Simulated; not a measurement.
# C2CaRb, a composed functional: a self-consistent calculation at fixed positions

Program: an electronic-structure code (development build), plane waves with its own PAW datasets. The cell is a known structure type with other elements put in, at an estimated volume. It was generated, and needn't be a real material.

## Input

Lengths are in Å, energies in eV and positions fractional. Keys for the starting density, mixing and convergence are left out.

```yaml
crystal:
  lattice:
    - [4.741051, 0.0, 0.0]
    - [0.0, 4.741051, 0.0]
    - [0.0, 0.0, 5.226506]
  atoms:
    - { symbol: C, position: [0.0, 0.0, 0.378] }
    - { symbol: C, position: [0.0, 0.0, 0.622] }
    - { symbol: Ca, position: [0.0, 0.0, 0.0] }
    - { symbol: Rb, position: [0.5, 0.5, 0.5] }
kpoints:
  mp_grid: { grid: [2, 2, 2], shift: [0, 0, 0] }
magnetization:
  spin_polarized: false
scf:
  occupations: { method: fermi_dirac, width: 0.0536 }
hamiltonian:
  pseudopotentials: { kind: paw }
  xc: { exchange: pbe, correlation: pbe, exx: { coeff: 0.387 } }
basis:
  ecutwfc: 420
```

## Result

The hybrid ran on the mesh above. Its free energy and density were then corrected to a 4×4×4 mesh, by adding the change that a PBE run showed between the two meshes.

- Free energy: -5587.2964 eV per cell, -1396.8241 eV per atom (its zero depends on the PAW datasets)
- Valence electrons: 27
- k-points at the start of the run: 6
- Spin: not polarised

Electrons near each atom are the smooth valence density's integral over a sphere (radii in Å: C 1.06, Ca 1.40, Rb 1.40). The spheres may overlap, only waves up to 11 Å⁻¹ are summed, and the values aren't ionic charges.

| Atom | Electrons |
|---|---|
| C 1 | 4.31 |
| C 2 | 4.31 |
| Ca 3 | 9.04 |
| Rb 4 | 7.46 |

Long-wave Fourier components of the smooth valence density, as its integral over the cell times exp(-iG·r), in electrons:

| h k l | d, Å | Re | Im |
|---|---|---|---|
| 0 0 1 | 5.226 | -3.88 | 0.00 |
| 0 1 0 | 4.741 | 7.94 | 0.00 |
| 1 0 0 | 4.741 | 7.94 | 0.00 |
| 0 1 1 | 3.511 | 7.26 | 0.00 |
| 0 1 -1 | 3.511 | 7.26 | 0.00 |
| 1 0 1 | 3.511 | 7.26 | 0.00 |
| 1 0 -1 | 3.511 | 7.26 | 0.00 |
| 1 1 0 | 3.352 | 16.4 | 0.00 |
| 1 -1 0 | 3.352 | 16.4 | 0.00 |
| 1 1 1 | 2.822 | -1.56 | 0.00 |
| 1 1 -1 | 2.822 | -1.56 | 0.00 |
| 1 -1 1 | 2.822 | -1.56 | 0.00 |
| 1 -1 -1 | 2.822 | -1.56 | 0.00 |
| 0 0 2 | 2.613 | 8.36 | 0.00 |

This state isn't known to be the ground state.
